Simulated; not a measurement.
# PbLiBr3, PBE: a self-consistent calculation at fixed positions

Program: an electronic-structure code (development build), plane waves with its own PAW datasets. The cell is a known structure type with other elements put in, at an estimated volume. It was generated, and needn't be a real material.

## Input

Lengths are in Å, energies in eV and positions fractional. Keys for the starting density, mixing and convergence are left out.

```yaml
crystal:
  lattice:
    - [5.193874, 0.0, 0.0]
    - [0.0, 5.193874, 0.0]
    - [0.0, 0.0, 5.193874]
  atoms:
    - { symbol: Pb, position: [0.5, 0.5, 0.5] }
    - { symbol: Li, position: [0.0, 0.0, 0.0] }
    - { symbol: Br, position: [0.0, 0.5, 0.5] }
    - { symbol: Br, position: [0.5, 0.0, 0.5] }
    - { symbol: Br, position: [0.5, 0.5, 0.0] }
kpoints:
  mp_grid: { grid: [4, 4, 4], shift: [0.0, 0.0, 0.0] }
magnetization:
  spin_polarized: false
scf:
  occupations: { method: cold, width: 0.0271 }
  lower_state_search: "off"
hamiltonian:
  pseudopotentials: { kind: paw }
  xc: pbe
basis:
  ecutwfc: 420
```

## Result

- Free energy: -20461.9869 eV per cell, -4092.3974 eV per atom (its zero depends on the PAW datasets)
- Energy extrapolated to zero smearing: -20461.9869 eV per cell
- Valence electrons: 38
- k-points at the start of the run: 10
- Spin: not polarised

Electrons near each atom are the smooth valence density's integral over a sphere (radii in Å: Pb 1.40, Li 1.40, Br 1.40). The spheres may overlap, only waves up to 11 Å⁻¹ are summed, and the values aren't ionic charges.

| Atom | Electrons |
|---|---|
| Pb 1 | 12.36 |
| Li 2 | 2.06 |
| Br 3 | 6.26 |
| Br 4 | 6.26 |
| Br 5 | 6.26 |

Long-wave Fourier components of the smooth valence density, as its integral over the cell times exp(-iG·r), in electrons:

| h k l | d, Å | Re | Im |
|---|---|---|---|
| 0 0 1 | 5.194 | -14.1 | 0.00 |
| 0 1 0 | 5.194 | -14.1 | 0.00 |
| 1 0 0 | 5.194 | -14.1 | 0.00 |
| 0 1 1 | 3.673 | 6.81 | 0.00 |
| 0 1 -1 | 3.673 | 6.81 | 0.00 |
| 1 0 1 | 3.673 | 6.81 | 0.00 |
| 1 0 -1 | 3.673 | 6.81 | 0.00 |
| 1 1 0 | 3.673 | 6.81 | 0.00 |
| 1 -1 0 | 3.673 | 6.81 | 0.00 |
| 1 1 1 | 2.999 | 2.86 | 0.00 |
| 1 1 -1 | 2.999 | 2.86 | 0.00 |
| 1 -1 1 | 2.999 | 2.86 | 0.00 |
| 1 -1 -1 | 2.999 | 2.86 | 0.00 |
| 0 0 2 | 2.597 | 14.4 | 0.00 |

This state isn't known to be the ground state.
